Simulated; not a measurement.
# PbCu6O8, a composed functional: a self-consistent calculation at fixed positions

Program: an electronic-structure code (development build), plane waves with its own PAW datasets. The cell matches entry 9007697 of the Crystallography Open Database, at 1.022 times its volume per atom.

## Input

Lengths are in Å, energies in eV and positions fractional. Keys for the starting density, mixing and convergence are left out.

```yaml
crystal:
  lattice:
    - [0.0, 4.69062957, 4.69062957]
    - [4.69062957, 0.0, 4.69062957]
    - [4.69062957, 4.69062957, 0.0]
  atoms:
    - { symbol: Pb, position: [0.0, 0.0, 0.0] }
    - { symbol: Cu, position: [0.0, 0.0, 0.5] }
    - { symbol: Cu, position: [0.5, 0.5, 0.0] }
    - { symbol: Cu, position: [0.5, 0.0, 0.0] }
    - { symbol: Cu, position: [0.0, 0.5, 0.5] }
    - { symbol: Cu, position: [0.5, 0.0, 0.5] }
    - { symbol: Cu, position: [0.0, 0.5, 0.0] }
    - { symbol: O, position: [0.145, 0.145, 0.145] }
    - { symbol: O, position: [0.435, 0.855, 0.855] }
    - { symbol: O, position: [0.145, 0.145, 0.565] }
    - { symbol: O, position: [0.855, 0.435, 0.855] }
    - { symbol: O, position: [0.565, 0.145, 0.145] }
    - { symbol: O, position: [0.855, 0.855, 0.855] }
    - { symbol: O, position: [0.145, 0.565, 0.145] }
    - { symbol: O, position: [0.855, 0.855, 0.435] }
kpoints:
  mp_grid: { grid: [4, 4, 4], shift: [0.0, 0.0, 0.0] }
magnetization:
  spin_polarized: false
scf:
  occupations: { method: cold, width: 0.1873 }
  lower_state_search: "off"
hamiltonian:
  pseudopotentials: { kind: paw }
  xc: { exchange: r2scan, correlation: pbesol }
basis:
  ecutwfc: 500
```

## Result

- Free energy: -56301.2599 eV per cell, -3753.4173 eV per atom (its zero depends on the PAW datasets)
- Energy extrapolated to zero smearing: -56301.2713 eV per cell
- Valence electrons: 176
- k-points at the start of the run: 8
- Spin: not polarised

Electrons near each atom are the smooth valence density's integral over a sphere (radii in Å: Pb 1.40, Cu 1.40, O 0.95). The spheres may overlap, only waves up to 11 Å⁻¹ are summed, and the values aren't ionic charges.

| Atom | Electrons |
|---|---|
| Pb 1 | 11.81 |
| Cu 2 | 18.96 |
| Cu 3 | 18.96 |
| Cu 4 | 18.96 |
| Cu 5 | 18.96 |
| Cu 6 | 18.96 |
| Cu 7 | 18.96 |
| O 8 | 5.67 |
| O 9 | 5.67 |
| O 10 | 5.67 |
| O 11 | 5.67 |
| O 12 | 5.67 |
| O 13 | 5.67 |
| O 14 | 5.67 |
| O 15 | 5.67 |

Long-wave Fourier components of the smooth valence density, as its integral over the cell times exp(-iG·r), in electrons:

| h k l | d, Å | Re | Im |
|---|---|---|---|
| 0 0 1 | 5.416 | 21.4 | 0.00 |
| 0 1 0 | 5.416 | 21.4 | 0.00 |
| 1 0 0 | 5.416 | 21.4 | 0.00 |
| 1 1 1 | 5.416 | 21.4 | 0.00 |
| 0 1 1 | 4.691 | -33.9 | 0.00 |
| 1 0 1 | 4.691 | -33.9 | 0.00 |
| 1 1 0 | 4.691 | -33.9 | 0.00 |
| 0 1 -1 | 3.317 | -19.6 | 0.00 |
| 1 0 -1 | 3.317 | -19.6 | 0.00 |
| 1 1 2 | 3.317 | -19.6 | 0.00 |
| 1 2 1 | 3.317 | -19.6 | 0.00 |
| 1 -1 0 | 3.317 | -19.6 | 0.00 |
| 2 1 1 | 3.317 | -19.6 | 0.00 |
| 0 1 2 | 2.829 | -4.86 | 0.00 |

This state isn't known to be the ground state.
